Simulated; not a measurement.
# Hg4P6I2, PBE: a self-consistent calculation at fixed positions

Program: an electronic-structure code (development build), plane waves with its own PAW datasets. The cell is a known structure type with other elements put in, at an estimated volume. It was generated, and needn't be a real material.

## Input

Lengths are in Å, energies in eV and positions fractional. Keys for the starting density, mixing and convergence are left out.

```yaml
crystal:
  lattice:
    - [4.180438, 4.733739, 0.0]
    - [4.180438, -4.733739, 0.0]
    - [1.297584, 0.0, -7.512242]
  atoms:
    - { symbol: Hg, position: [0.141, 0.859, 0.0] }
    - { symbol: Hg, position: [0.859, 0.141, 0.5] }
    - { symbol: Hg, position: [0.645, 0.355, 0.931] }
    - { symbol: Hg, position: [0.355, 0.645, 0.431] }
    - { symbol: P, position: [0.19, 0.104, 0.676] }
    - { symbol: P, position: [0.104, 0.19, 0.176] }
    - { symbol: P, position: [0.032, 0.452, 0.96] }
    - { symbol: P, position: [0.452, 0.032, 0.46] }
    - { symbol: P, position: [0.432, 0.344, 0.239] }
    - { symbol: P, position: [0.344, 0.432, 0.739] }
    - { symbol: I, position: [0.614, 0.866, 0.94] }
    - { symbol: I, position: [0.866, 0.614, 0.44] }
kpoints:
  mp_grid: { grid: [3, 3, 3], shift: [0.5, 0.5, 0.5] }
magnetization:
  spin_polarized: false
scf:
  occupations: { method: fermi_dirac, width: 0.0499 }
  lower_state_search: "off"
hamiltonian:
  pseudopotentials: { kind: paw }
  xc: pbe
basis:
  ecutwfc: 420
```

## Result

- Free energy: -74813.4501 eV per cell, -6234.4542 eV per atom (its zero depends on the PAW datasets)
- Energy extrapolated to zero smearing: -74813.4500 eV per cell
- Valence electrons: 144
- k-points at the start of the run: 10
- Spin: not polarised

Electrons near each atom are the smooth valence density's integral over a sphere (radii in Å: Hg 1.40, P 1.39, I 1.40). The spheres may overlap, only waves up to 11 Å⁻¹ are summed, and the values aren't ionic charges.

| Atom | Electrons |
|---|---|
| Hg 1 | 18.56 |
| Hg 2 | 18.56 |
| Hg 3 | 18.64 |
| Hg 4 | 18.64 |
| P 5 | 4.48 |
| P 6 | 4.48 |
| P 7 | 4.45 |
| P 8 | 4.45 |
| P 9 | 4.46 |
| P 10 | 4.46 |
| I 11 | 15.09 |
| I 12 | 15.09 |

Long-wave Fourier components of the smooth valence density, as its integral over the cell times exp(-iG·r), in electrons:

| h k l | d, Å | Re | Im |
|---|---|---|---|
| 0 1 0 | 6.215 | -1.66 | 8.03 |
| 1 0 0 | 6.215 | -1.66 | 8.03 |
| 0 1 1 | 5.123 | 19.6 | 7.92 |
| 1 0 1 | 5.123 | -19.6 | -7.92 |
| 1 -1 0 | 4.734 | -9.45 | 0.00 |
| 0 1 -1 | 4.513 | 3.09 | -3.39 |
| 1 0 -1 | 4.513 | -3.09 | 3.39 |
| 1 1 0 | 4.119 | 29.8 | -3.61 |
| 1 -1 1 | 4.005 | 2.14 | -29.4 |
| 1 -1 -1 | 4.005 | -2.14 | -29.4 |
| 0 0 2 | 3.756 | 61.7 | 36.2 |
| 0 1 2 | 3.415 | -5.80 | 0.12 |
| 1 0 2 | 3.415 | -5.80 | 0.12 |
| 0 2 0 | 3.107 | -8.39 | 0.40 |

This state isn't known to be the ground state.
